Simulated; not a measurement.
# PbAuHo, a composed functional: a self-consistent calculation at fixed positions

Program: an electronic-structure code (development build), plane waves with its own PAW datasets. The cell is disordered. It was generated, and needn't be a real material.

## Input

Lengths are in Å, energies in eV and positions fractional. Keys for the starting density, mixing and convergence are left out.

```yaml
crystal:
  lattice:
    - [4.437792, -0.040691, -0.168566]
    - [-0.41749, 4.529285, -0.356129]
    - [1.13431, 1.178371, 4.111359]
  atoms:
    - { symbol: Pb, position: [0.595416, 0.056839, 0.873987] }
    - { symbol: Au, position: [0.015872, 0.170423, 0.215231] }
    - { symbol: Ho, position: [0.336169, 0.60015, 0.528473] }
kpoints:
  mp_grid: { grid: [4, 4, 4], shift: [0.5, 0.5, 0.0] }
magnetization:
  spin_polarized: false
scf:
  occupations: { method: fermi_dirac }
  lower_state_search: "off"
hamiltonian:
  pseudopotentials: { kind: paw }
  xc: { exchange: { pbe: 0.21, rpw86: 0.79 }, correlation: lyp }
basis:
  ecutwfc: 420
```

## Result

- Free energy: -36516.5334 eV per cell, -12172.1778 eV per atom (its zero depends on the PAW datasets)
- Energy extrapolated to zero smearing: -36516.2478 eV per cell
- Valence electrons: 54
- k-points at the start of the run: 32
- Spin: not polarised

Electrons near each atom are the smooth valence density's integral over a sphere (radii in Å: Pb 1.40, Au 1.40, Ho 1.40). The spheres may overlap, only waves up to 11 Å⁻¹ are summed, and the values aren't ionic charges.

| Atom | Electrons |
|---|---|
| Pb 1 | 12.22 |
| Au 2 | 17.89 |
| Ho 3 | 18.93 |

Long-wave Fourier components of the smooth valence density, as its integral over the cell times exp(-iG·r), in electrons:

| h k l | d, Å | Re | Im |
|---|---|---|---|
| 0 1 0 | 4.453 | 3.37 | -7.06 |
| 1 0 0 | 4.291 | -2.02 | -9.91 |
| 0 0 1 | 4.235 | -5.84 | -4.42 |
| 1 0 1 | 3.456 | 2.87 | -3.57 |
| 0 1 1 | 3.420 | 8.05 | -15.6 |
| 1 -1 0 | 3.331 | -2.10 | 27.0 |
| 1 1 0 | 2.895 | 12.4 | 0.53 |
| 0 1 -1 | 2.807 | 25.0 | -8.84 |
| 1 1 1 | 2.795 | -28.3 | -8.05 |
| 1 0 -1 | 2.708 | 6.64 | 28.6 |
| 1 -1 1 | 2.670 | 3.02 | -19.8 |
| 1 -1 -1 | 2.569 | -6.76 | 0.92 |
| 0 2 0 | 2.227 | 2.56 | -20.3 |
| 0 2 1 | 2.151 | -4.02 | 13.3 |

This state isn't known to be the ground state.
